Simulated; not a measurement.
# SnY2Ag2, PBE: a self-consistent calculation at fixed positions

Program: an electronic-structure code (development build), plane waves with its own PAW datasets. The cell is a crystal's, with a point defect. It was generated, and needn't be a real material.

## Input

Lengths are in Å, energies in eV and positions fractional. Keys for the starting density, mixing and convergence are left out.

```yaml
crystal:
  lattice:
    - [-3.532453, -0.031666, 3.664831]
    - [3.473511, 0.034054, 3.605889]
    - [0.06572, 6.549707, 0.002388]
  atoms:
    - { symbol: Sn, position: [0.496472, 0.534942, 0.500061] }
    - { symbol: "Y", position: [0.03724, 0.028944, 0.483243] }
    - { symbol: "Y", position: [0.489201, 0.518844, 0.979485] }
    - { symbol: Ag, position: [0.977648, 0.482478, 0.247886] }
    - { symbol: Ag, position: [0.527359, 0.994762, 0.718937] }
kpoints:
  mp_grid: { grid: [4, 4, 3], shift: [0.5, 0.0, 0.0] }
magnetization:
  spin_polarized: false
scf:
  occupations: { method: fermi_dirac }
  lower_state_search: "off"
hamiltonian:
  pseudopotentials: { kind: paw }
  xc: pbe
basis:
  ecutwfc: 420
```

## Result

- Free energy: -28902.5448 eV per cell, -5780.5090 eV per atom (its zero depends on the PAW datasets)
- Energy extrapolated to zero smearing: -28902.4846 eV per cell
- Valence electrons: 74
- k-points at the start of the run: 24
- Spin: not polarised

Electrons near each atom are the smooth valence density's integral over a sphere (radii in Å: Sn 1.40, Y 1.40, Ag 1.40). The spheres may overlap, only waves up to 11 Å⁻¹ are summed, and the values aren't ionic charges.

| Atom | Electrons |
|---|---|
| Sn 1 | 12.26 |
| Y 2 | 8.74 |
| Y 3 | 8.72 |
| Ag 4 | 18.11 |
| Ag 5 | 18.15 |

Long-wave Fourier components of the smooth valence density, as its integral over the cell times exp(-iG·r), in electrons:

| h k l | d, Å | Re | Im |
|---|---|---|---|
| 0 0 1 | 6.549 | -15.3 | -0.10 |
| 1 0 0 | 5.086 | -11.4 | 2.43 |
| 0 1 0 | 5.003 | -11.0 | 0.67 |
| 1 0 -1 | 4.043 | 0.38 | 31.8 |
| 0 1 1 | 4.004 | -8.91 | 27.6 |
| 1 0 1 | 3.991 | -0.58 | -29.8 |
| 0 1 -1 | 3.948 | -4.03 | -28.0 |
| 1 1 0 | 3.635 | -6.62 | -6.31 |
| 1 -1 0 | 3.502 | -6.66 | 5.46 |
| 0 0 2 | 3.274 | -5.98 | -2.80 |
| 1 1 1 | 3.179 | -10.8 | 3.37 |
| 1 1 -1 | 3.177 | -0.32 | 3.05 |
| 1 -1 -1 | 3.114 | -2.80 | -1.89 |
| 1 -1 1 | 3.064 | -8.82 | -0.59 |

This state isn't known to be the ground state.
